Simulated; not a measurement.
# Ba4Sb4Zn2, PBE: a self-consistent calculation at fixed positions

Program: an electronic-structure code (development build), plane waves with its own PAW datasets. The cell is strained, with displaced atoms. It was generated, and needn't be a real material.

## Input

Lengths are in Å, energies in eV and positions fractional. Keys for the starting density, mixing and convergence are left out.

```yaml
crystal:
  lattice:
    - [-0.002447, 0.001296, 6.762359]
    - [6.868584, -3.498193, 3.378025]
    - [6.868462, 3.493144, -3.382995]
  atoms:
    - { symbol: Ba, position: [0.306775, 0.062727, 0.66758] }
    - { symbol: Ba, position: [0.711768, 0.929373, 0.344367] }
    - { symbol: Ba, position: [0.219214, 0.6453, 0.075167] }
    - { symbol: Ba, position: [0.813049, 0.336012, 0.94101] }
    - { symbol: Sb, position: [0.296585, 0.814935, 0.406034] }
    - { symbol: Sb, position: [0.699282, 0.188566, 0.582373] }
    - { symbol: Sb, position: [0.192067, 0.402609, 0.806519] }
    - { symbol: Sb, position: [0.788459, 0.59619, 0.188772] }
    - { symbol: Zn, position: [0.244366, 0.508966, 0.500053] }
    - { symbol: Zn, position: [0.745281, 0.500124, 0.496628] }
kpoints:
  mp_grid: { grid: [4, 3, 3], shift: [0.0, 0.0, 0.0] }
magnetization:
  spin_polarized: false
scf:
  occupations: { method: fermi_dirac }
  lower_state_search: "off"
hamiltonian:
  pseudopotentials: { kind: paw }
  xc: pbe
basis:
  ecutwfc: 420
```

## Result

- Free energy: -56382.3832 eV per cell, -5638.2383 eV per atom (its zero depends on the PAW datasets)
- Energy extrapolated to zero smearing: -56382.3693 eV per cell
- Valence electrons: 124
- k-points at the start of the run: 19
- Spin: not polarised

Electrons near each atom are the smooth valence density's integral over a sphere (radii in Å: Ba 1.40, Sb 1.40, Zn 1.40). The spheres may overlap, only waves up to 11 Å⁻¹ are summed, and the values aren't ionic charges.

| Atom | Electrons |
|---|---|
| Ba 1 | 7.41 |
| Ba 2 | 7.41 |
| Ba 3 | 7.41 |
| Ba 4 | 7.40 |
| Sb 5 | 13.30 |
| Sb 6 | 13.27 |
| Sb 7 | 13.32 |
| Sb 8 | 13.30 |
| Zn 9 | 11.38 |
| Zn 10 | 11.46 |

Long-wave Fourier components of the smooth valence density, as its integral over the cell times exp(-iG·r), in electrons:

| h k l | d, Å | Re | Im |
|---|---|---|---|
| 0 1 1 | 6.869 | 27.8 | -0.15 |
| 0 1 0 | 6.234 | -27.9 | 0.28 |
| 0 0 1 | 6.230 | -28.9 | -1.30 |
| 1 0 -1 | 6.069 | -0.94 | -1.72 |
| 1 1 0 | 6.065 | -0.59 | -1.36 |
| 1 0 0 | 4.862 | -0.08 | 0.19 |
| 1 1 -1 | 4.860 | -1.39 | 0.61 |
| 1 -1 -1 | 3.970 | 22.7 | 2.29 |
| 1 0 -2 | 3.967 | -20.5 | 0.86 |
| 1 2 0 | 3.967 | 20.7 | 1.27 |
| 1 1 1 | 3.966 | -21.7 | -3.93 |
| 0 2 1 | 3.832 | -18.1 | 0.39 |
| 0 1 2 | 3.829 | -16.6 | 0.28 |
| 1 -1 -2 | 3.793 | -3.41 | 1.18 |

This state isn't known to be the ground state.
